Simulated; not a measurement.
# SrFe2As2, r2SCANh: a self-consistent calculation at fixed positions

Program: an electronic-structure code (development build), plane waves with its own PAW datasets. The cell matches entry 9016374 of the Crystallography Open Database, at 0.998 times its volume per atom.

## Input

Lengths are in Å, energies in eV and positions fractional. Keys for the starting density, mixing and convergence are left out.

```yaml
crystal:
  lattice:
    - [-1.96092772, 1.96092772, 6.17834894]
    - [1.96092772, -1.96092772, 6.17834894]
    - [1.96092772, 1.96092772, -6.17834894]
  atoms:
    - { symbol: Sr, position: [0.0, 0.0, 0.0] }
    - { symbol: Fe, position: [0.25, 0.75, 0.5], spin: 4.0 }
    - { symbol: Fe, position: [0.75, 0.25, 0.5], spin: -4.0 }
    - { symbol: As, position: [0.36, 0.36, 0.0] }
    - { symbol: As, position: [0.64, 0.64, 0.0] }
kpoints:
  mp_grid: { grid: [3, 3, 4], shift: [0, 0, 0] }
magnetization:
  spin_polarized: true
scf:
  occupations: { method: fermi_dirac }
hamiltonian:
  pseudopotentials: { kind: paw }
  xc: r2scanh
basis:
  ecutwfc: 500
```

## Result

The hybrid ran on the mesh above. Its free energy and density were then corrected to a 5×5×6 mesh, by adding the change that an r2SCAN run showed between the two meshes.

- Free energy: -22256.0702 eV per cell, -4451.2140 eV per atom (its zero depends on the PAW datasets)
- Valence electrons: 72
- k-points at the start of the run: 14
- Spin: collinear
- Total spin moment of the cell: about 0.2 μB

Electrons near each atom are the smooth valence density's integral over a sphere (radii in Å: Sr 1.40, Fe 1.40, As 1.40). The spheres may overlap, only waves up to 11 Å⁻¹ are summed, and the values aren't ionic charges. The spin moments are the program's own, from other spheres that don't overlap.

| Atom | Electrons | Spin moment, μB |
|---|---|---|
| Sr 1 | 8.05 | -0.01 |
| Fe 2 | 15.78 | 2.91 |
| Fe 3 | 15.81 | -2.75 |
| As 4 | 14.49 | 0.02 |
| As 5 | 14.49 | 0.02 |

Long-wave Fourier components of the smooth valence density, as its integral over the cell times exp(-iG·r), in electrons:

| h k l | d, Å | Re | Im |
|---|---|---|---|
| 1 1 -1 | 6.178 | -26.4 | 0.00 |
| 0 1 0 | 3.738 | -8.90 | -0.03 |
| 0 1 -1 | 3.738 | -8.90 | 0.03 |
| 1 0 0 | 3.738 | -8.90 | 0.03 |
| 1 0 -1 | 3.738 | -8.90 | -0.03 |
| 2 2 -2 | 3.089 | 8.67 | 0.00 |
| 1 2 -2 | 2.840 | 21.3 | 0.00 |
| 1 2 -1 | 2.840 | 21.3 | 0.00 |
| 2 1 -2 | 2.840 | 21.3 | 0.00 |
| 2 1 -1 | 2.840 | 21.3 | 0.00 |
| 0 0 1 | 2.773 | 1.57 | 0.00 |
| 1 -1 0 | 2.773 | 1.56 | 0.01 |
| 0 2 -1 | 2.530 | 20.8 | 0.00 |
| 1 1 0 | 2.530 | 20.8 | 0.00 |

This state isn't known to be the ground state.
